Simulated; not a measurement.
# Co2Nb2O8, a composed functional: a self-consistent calculation at fixed positions

Program: an electronic-structure code (development build), plane waves with its own PAW datasets. The cell is a slab in vacuum. It was generated, and needn't be a real material.

## Input

Lengths are in Å, energies in eV and positions fractional. Keys for the starting density, mixing and convergence are left out.

```yaml
crystal:
  lattice:
    - [6.726994, 0.0, 0.0]
    - [-0.15933, 3.861882, 0.0]
    - [0.0, 0.0, 21.44897375]
  atoms:
    - { symbol: Co, position: [0.290107, 0.968979, 0.45091123], spin: 3.0 }
    - { symbol: Co, position: [0.955667, 0.460568, 0.51799879], spin: 3.0 }
    - { symbol: Nb, position: [0.818321, 0.999988, 0.40468885], spin: 1.0 }
    - { symbol: Nb, position: [0.411263, 0.451827, 0.57954728], spin: 1.0 }
    - { symbol: O, position: [0.979874, 0.948827, 0.5030456] }
    - { symbol: O, position: [0.259951, 0.436778, 0.48741996] }
    - { symbol: O, position: [0.353934, 0.005586, 0.5491724] }
    - { symbol: O, position: [0.828928, 0.499005, 0.43001874] }
    - { symbol: O, position: [0.140153, 0.954772, 0.39628936] }
    - { symbol: O, position: [0.114471, 0.436707, 0.60371064] }
    - { symbol: O, position: [0.552001, 0.01724, 0.42064131] }
    - { symbol: O, position: [0.66699, 0.499922, 0.55365844] }
kpoints:
  mp_grid: { grid: [3, 5, 1], shift: [0.0, 0.5, 0.0] }
magnetization:
  spin_polarized: true
scf:
  occupations: { method: fermi_dirac }
hamiltonian:
  pseudopotentials: { kind: paw }
  xc: { exchange: rpbe, correlation: pbe }
efield:
  axis: 3
  dipole_correction: true
  amplitude: 0.149
basis:
  ecutwfc: 420
```

## Result

- Free energy: -23928.5828 eV per cell, -1994.0486 eV per atom (its zero depends on the PAW datasets)
- Energy extrapolated to zero smearing: -23928.4496 eV per cell
- Valence electrons: 108
- k-points at the start of the run: 8
- Spin: collinear
- Total spin moment of the cell: about -0.4 μB

Electrons near each atom are the smooth valence density's integral over a sphere (radii in Å: Co 1.39, Nb 1.40, O 0.95). The spheres may overlap, only waves up to 11 Å⁻¹ are summed, and the values aren't ionic charges. The spin moments are the program's own, from other spheres that don't overlap.

| Atom | Electrons | Spin moment, μB |
|---|---|---|
| Co 1 | 17.91 | 1.96 |
| Co 2 | 16.59 | -2.33 |
| Nb 3 | 11.68 | -0.10 |
| Nb 4 | 11.88 | 0.02 |
| O 5 | 5.57 | -0.13 |
| O 6 | 5.59 | 0.11 |
| O 7 | 5.71 | -0.01 |
| O 8 | 5.73 | 0.01 |
| O 9 | 5.82 | 0.32 |
| O 10 | 5.50 | -0.34 |
| O 11 | 5.72 | 0.09 |
| O 12 | 5.69 | -0.06 |

Long-wave Fourier components of the smooth valence density, as its integral over the cell times exp(-iG·r), in electrons:

| h k l | d, Å | Re | Im |
|---|---|---|---|
| 0 0 1 | 21.449 | -98.0 | -6.26 |
| 0 0 2 | 10.725 | 71.7 | 10.0 |
| 0 0 3 | 7.150 | -38.2 | -9.93 |
| 1 0 0 | 6.721 | 10.9 | -12.7 |
| 1 0 1 | 6.414 | -5.35 | 8.21 |
| 1 0 -1 | 6.414 | -15.2 | 15.7 |
| 1 0 2 | 5.695 | 1.94 | -4.06 |
| 1 0 -2 | 5.695 | 16.0 | -15.9 |
| 0 0 4 | 5.362 | 7.91 | 6.38 |
| 1 0 3 | 4.897 | -3.59 | 1.72 |
| 1 0 -3 | 4.897 | -13.2 | 12.9 |
| 0 0 5 | 4.290 | 11.9 | -0.91 |
| 1 0 4 | 4.192 | 11.0 | -1.77 |
| 1 0 -4 | 4.192 | 8.56 | -7.55 |

This state isn't known to be the ground state.
